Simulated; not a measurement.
# O4Tb2Mo2, PBE +U with spin-orbit coupling: a self-consistent calculation at fixed positions

Program: an electronic-structure code (development build), plane waves with its own PAW datasets. The cell is a known structure type with other elements put in, at an estimated volume. It was generated, and needn't be a real material.

## Input

Lengths are in Å, energies in eV and positions fractional. Keys for the starting density, mixing and convergence are left out.

```yaml
crystal:
  lattice:
    - [1.679705, 2.909333, 0.0]
    - [5.039113, -2.909333, 0.0]
    - [0.0, -1.939552, 5.570492]
  atoms:
    - { symbol: O, position: [0.3624, 0.8792, 0.7248] }
    - { symbol: O, position: [0.8624, 0.3792, 0.7248] }
    - { symbol: O, position: [0.1376, 0.6208, 0.2752] }
    - { symbol: O, position: [0.6376, 0.1208, 0.2752] }
    - { symbol: Tb, position: [0.0, 0.0, 0.0], spin: 6, spin_axis: [0.0, -0.32882, 0.94439] }
    - { symbol: Tb, position: [0.5, 0.5, 0.0], spin: 6, spin_axis: [0.0, -0.32882, 0.94439] }
    - { symbol: Mo, position: [0.25, 0.25, 0.5], spin: 2, spin_axis: [0.0, -0.32882, 0.94439] }
    - { symbol: Mo, position: [0.75, 0.75, 0.5], spin: 2, spin_axis: [0.0, -0.32882, 0.94439] }
kpoints:
  mp_grid: { grid: [6, 3, 3], shift: [0.0, 0.5, 0.0] }
magnetization:
  noncollinear: true
  spin_orbit: true
scf:
  occupations: { method: fermi_dirac }
hamiltonian:
  pseudopotentials: { kind: paw_fr }
  xc: pbe
  hubbard:
    projectors: all-electron-ortho-atomic
    sites: [{ species: Tb, l: f, u_eff: 4.76 }]
total_charge: -1
basis:
  ecutwfc: 420
```

## Result

- Free energy: -32077.9956 eV per cell, -4009.7495 eV per atom (its zero depends on the PAW datasets)
- Energy extrapolated to zero smearing: -32077.9018 eV per cell
- Valence electrons: 91
- k-points at the start of the run: 54 (the crystal's symmetry wasn't imposed)
- Spin: spinor wavefunctions
- Total spin moment of the cell: about (-0.9, -5.9, 8.3) μB

Electrons near each atom are the smooth valence density's integral over a sphere (radii in Å: O 0.95, Tb 1.40, Mo 1.40). The spheres may overlap, only waves up to 11 Å⁻¹ are summed, and the values aren't ionic charges. The spin moments are the program's own, under a smooth weight round each atom that overlaps its neighbours', so an atom can show some of a neighbour's spin and they needn't add up to the total.

| Atom | Electrons | Spin moment (x, y, z), μB |
|---|---|---|
| O 1 | 5.67 | 0.00, 0.01, -0.01 |
| O 2 | 5.67 | 0.00, 0.01, -0.01 |
| O 3 | 5.67 | 0.00, 0.01, -0.01 |
| O 4 | 5.67 | 0.00, 0.01, -0.01 |
| Tb 5 | 16.95 | -0.54, -3.29, 4.70 |
| Tb 6 | 16.95 | -0.53, -3.37, 4.64 |
| Mo 7 | 12.60 | 0.07, 0.42, -0.58 |
| Mo 8 | 12.60 | 0.07, 0.42, -0.58 |

Eigenvalues of the Hubbard occupation matrices (spin and orbital together):

- Tb 5 4f: 0.01 0.01 0.01 0.02 0.03 0.04 1.00 1.00 1.00 1.00 1.00 1.00 1.00 1.00
- Tb 6 4f: 0.01 0.01 0.01 0.02 0.03 0.04 1.00 1.00 1.00 1.00 1.00 1.00 1.00 1.00

Long-wave Fourier components of the smooth valence density, as its integral over the cell times exp(-iG·r), in electrons:

| h k l | d, Å | Re | Im |
|---|---|---|---|
| 0 0 1 | 5.571 | 5.35 | 0.00 |
| 1 1 0 | 2.866 | 8.21 | 0.00 |
| 0 2 0 | 2.866 | 8.21 | 0.00 |
| 1 -1 -1 | 2.866 | 8.22 | 0.00 |
| 0 0 2 | 2.785 | 19.9 | 0.00 |
| 1 -1 0 | 2.748 | 19.0 | 0.00 |
| 1 1 -1 | 2.748 | 19.0 | 0.00 |
| 0 2 1 | 2.748 | 19.0 | 0.00 |
| 1 1 1 | 2.388 | 44.8 | 0.00 |
| 0 2 -1 | 2.388 | 44.8 | 0.00 |
| 1 -1 -2 | 2.388 | 44.8 | 0.00 |
| 1 -1 1 | 2.194 | 10.2 | 0.00 |
| 1 1 -2 | 2.194 | 10.2 | 0.00 |
| 0 2 2 | 2.194 | 10.2 | 0.00 |

This state isn't known to be the ground state. An open f shell has many self-consistent states, and a run often ends in a higher one.
